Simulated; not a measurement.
# Ni3SeHg2, r2SCAN: a self-consistent calculation at fixed positions

Program: an electronic-structure code (development build), plane waves with its own PAW datasets. The cell is a crystal's, with a point defect. It was generated, and needn't be a real material.

## Input

Lengths are in Å, energies in eV and positions fractional. Keys for the starting density, mixing and convergence are left out.

```yaml
crystal:
  lattice:
    - [2.77222, 4.831051, -0.011701]
    - [-2.839129, 4.869681, 0.06658]
    - [-0.044066, -3.206714, 4.673949]
  atoms:
    - { symbol: Ni, position: [0.986722, 0.025759, 0.490063] }
    - { symbol: Ni, position: [0.536089, 0.978156, 0.483892] }
    - { symbol: Ni, position: [0.983736, 0.541661, 0.546218] }
    - { symbol: Se, position: [0.301557, 0.241125, 0.858429] }
    - { symbol: Hg, position: [0.534802, 0.447862, 0.511065] }
    - { symbol: Hg, position: [0.961121, 0.989642, 0.964394] }
kpoints:
  mp_grid: { grid: [4, 4, 4], shift: [0.5, 0.0, 0.0] }
magnetization:
  spin_polarized: false
scf:
  occupations: { method: methfessel_paxton, width: 0.0137 }
  lower_state_search: "off"
hamiltonian:
  pseudopotentials: { kind: paw }
  xc: r2scan
basis:
  ecutwfc: 500
```

## Result

- Free energy: -50667.0134 eV per cell, -8444.5022 eV per atom (its zero depends on the PAW datasets)
- Energy extrapolated to zero smearing: -50667.0134 eV per cell
- Valence electrons: 110
- k-points at the start of the run: 32
- Spin: not polarised

Electrons near each atom are the smooth valence density's integral over a sphere (radii in Å: Ni 1.38, Se 1.40, Hg 1.40). The spheres may overlap, only waves up to 11 Å⁻¹ are summed, and the values aren't ionic charges.

| Atom | Electrons |
|---|---|
| Ni 1 | 17.56 |
| Ni 2 | 17.44 |
| Ni 3 | 17.44 |
| Se 4 | 15.06 |
| Hg 5 | 18.65 |
| Hg 6 | 18.60 |

Long-wave Fourier components of the smooth valence density, as its integral over the cell times exp(-iG·r), in electrons:

| h k l | d, Å | Re | Im |
|---|---|---|---|
| 0 0 1 | 4.691 | -38.8 | 17.1 |
| 0 1 0 | 4.658 | 17.6 | -13.8 |
| 1 1 -1 | 4.569 | 10.4 | 12.0 |
| 1 0 0 | 4.540 | 11.7 | 1.29 |
| 1 0 -1 | 4.016 | 3.39 | -17.5 |
| 1 1 0 | 4.014 | 2.26 | 12.2 |
| 0 1 -1 | 3.957 | 4.61 | -1.74 |
| 0 1 1 | 2.896 | 16.9 | -8.34 |
| 1 1 -2 | 2.833 | 16.3 | 6.23 |
| 1 0 1 | 2.818 | 14.5 | -7.94 |
| 1 2 -1 | 2.818 | 18.8 | 17.2 |
| 1 -1 0 | 2.805 | 19.5 | -4.68 |
| 2 1 -1 | 2.785 | 20.8 | 13.4 |
| 1 0 -2 | 2.451 | 2.21 | 15.9 |

This state isn't known to be the ground state.
